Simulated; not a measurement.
# Ca12Sn14Cu4, PBE +U: a self-consistent calculation at fixed positions

Program: an electronic-structure code (development build), plane waves with its own PAW datasets. The cell is a crystal's, with a point defect. It was generated, and needn't be a real material.

## Input

Lengths are in Å, energies in eV and positions fractional. Keys for the starting density, mixing and convergence are left out.

```yaml
crystal:
  lattice:
    - [-0.105942, 9.274486, -0.099629]
    - [7.307406, -2.401357, 0.019692]
    - [0.886174, 0.124787, -12.511686]
  atoms:
    - { symbol: Ca, position: [0.302728, 0.268904, 0.012706] }
    - { symbol: Ca, position: [0.790732, 0.294973, 0.005438] }
    - { symbol: Ca, position: [0.161327, 0.696887, 0.023017] }
    - { symbol: Ca, position: [0.663037, 0.740087, 0.983048] }
    - { symbol: Ca, position: [0.237726, 0.947683, 0.715281] }
    - { symbol: Ca, position: [0.73471, 0.920584, 0.710719] }
    - { symbol: Ca, position: [0.240757, 0.060377, 0.306795] }
    - { symbol: Ca, position: [0.760998, 0.049898, 0.296478] }
    - { symbol: Sn, position: [0.101119, 0.382808, 0.71003] }
    - { symbol: Ca, position: [0.588234, 0.386109, 0.725459] }
    - { symbol: Ca, position: [0.409479, 0.608537, 0.289831] }
    - { symbol: Ca, position: [0.918255, 0.599334, 0.295557] }
    - { symbol: Cu, position: [0.395552, 0.670214, 0.603595] }
    - { symbol: Cu, position: [0.938751, 0.684913, 0.61128] }
    - { symbol: Cu, position: [0.118402, 0.344009, 0.39152] }
    - { symbol: Cu, position: [0.56192, 0.34173, 0.402342] }
    - { symbol: Sn, position: [0.408353, 0.625892, 0.822432] }
    - { symbol: Sn, position: [0.91443, 0.635658, 0.823504] }
    - { symbol: Sn, position: [0.112477, 0.374155, 0.16116] }
    - { symbol: Sn, position: [0.584133, 0.359155, 0.186182] }
    - { symbol: Sn, position: [0.018624, 0.043317, 0.884766] }
    - { symbol: Sn, position: [0.516047, 0.018862, 0.875485] }
    - { symbol: Ca, position: [0.49053, 0.980005, 0.124347] }
    - { symbol: Sn, position: [0.987898, 0.011157, 0.135399] }
    - { symbol: Sn, position: [0.316228, 0.306402, 0.537687] }
    - { symbol: Sn, position: [0.84766, 0.311791, 0.511739] }
    - { symbol: Sn, position: [0.17365, 0.671731, 0.477422] }
    - { symbol: Sn, position: [0.640057, 0.671106, 0.483603] }
    - { symbol: Sn, position: [0.991613, 0.001789, 0.495478] }
    - { symbol: Sn, position: [0.505022, 0.024856, 0.497395] }
kpoints:
  mp_grid: { grid: [2, 3, 2], shift: [0.5, 0.0, 0.0] }
magnetization:
  spin_polarized: false
scf:
  occupations: { method: fermi_dirac, width: 0.1254 }
  lower_state_search: "off"
hamiltonian:
  pseudopotentials: { kind: paw }
  xc: pbe
  hubbard:
    projectors: all-electron-ortho-atomic
    sites: [{ species: Cu, l: d, u_eff: 6.36 }]
basis:
  ecutwfc: 420
```

## Result

- Free energy: -132650.2305 eV per cell, -4421.6744 eV per atom (its zero depends on the PAW datasets)
- Energy extrapolated to zero smearing: -132649.8526 eV per cell
- Valence electrons: 392
- k-points at the start of the run: 6
- Spin: not polarised

Electrons near each atom are the smooth valence density's integral over a sphere (radii in Å: Ca 1.40, Sn 1.40, Cu 1.40). The spheres may overlap, only waves up to 11 Å⁻¹ are summed, and the values aren't ionic charges.

| Atom | Electrons |
|---|---|
| Ca 1 | 8.47 |
| Ca 2 | 8.42 |
| Ca 3 | 8.42 |
| Ca 4 | 8.42 |
| Ca 5 | 8.40 |
| Ca 6 | 8.39 |
| Ca 7 | 8.43 |
| Ca 8 | 8.43 |
| Sn 9 | 12.05 |
| Ca 10 | 8.37 |
| Ca 11 | 8.43 |
| Ca 12 | 8.34 |
| Cu 13 | 18.53 |
| Cu 14 | 18.43 |
| Cu 15 | 18.54 |
| Cu 16 | 18.56 |
| Sn 17 | 12.29 |
| Sn 18 | 12.28 |
| Sn 19 | 12.44 |
| Sn 20 | 12.34 |
| Sn 21 | 12.23 |
| Sn 22 | 12.35 |
| Ca 23 | 8.56 |
| Sn 24 | 12.34 |
| Sn 25 | 12.24 |
| Sn 26 | 12.18 |
| Sn 27 | 12.26 |
| Sn 28 | 12.23 |
| Sn 29 | 12.24 |
| Sn 30 | 12.21 |

Eigenvalues of the Hubbard occupation matrices (for one spin):

- Cu 13 3d: 0.98 0.98 0.99 0.99 0.99
- Cu 14 3d: 0.98 0.99 0.99 0.99 0.99
- Cu 15 3d: 0.98 0.99 0.99 0.99 0.99
- Cu 16 3d: 0.98 0.99 0.99 0.99 0.99

Long-wave Fourier components of the smooth valence density, as its integral over the cell times exp(-iG·r), in electrons:

| h k l | d, Å | Re | Im |
|---|---|---|---|
| 0 0 1 | 12.509 | -61.9 | 6.10 |
| 1 0 0 | 8.771 | 5.02 | -16.6 |
| 1 0 1 | 7.327 | 2.70 | 9.34 |
| 0 1 0 | 7.261 | -24.2 | -8.64 |
| 1 0 -1 | 7.043 | 2.99 | 7.61 |
| 1 -1 0 | 6.779 | 8.92 | 12.2 |
| 0 1 1 | 6.485 | -18.5 | -0.80 |
| 0 0 2 | 6.254 | 30.9 | 2.85 |
| 0 1 -1 | 6.093 | 81.6 | -2.63 |
| 1 -1 -1 | 6.048 | 0.11 | 5.18 |
| 1 -1 1 | 5.875 | -1.75 | -5.75 |
| 1 0 2 | 5.197 | -10.8 | -11.2 |
| 1 0 -2 | 4.994 | 3.86 | 10.3 |
| 0 1 2 | 4.916 | 26.0 | 0.97 |

This state isn't known to be the ground state.
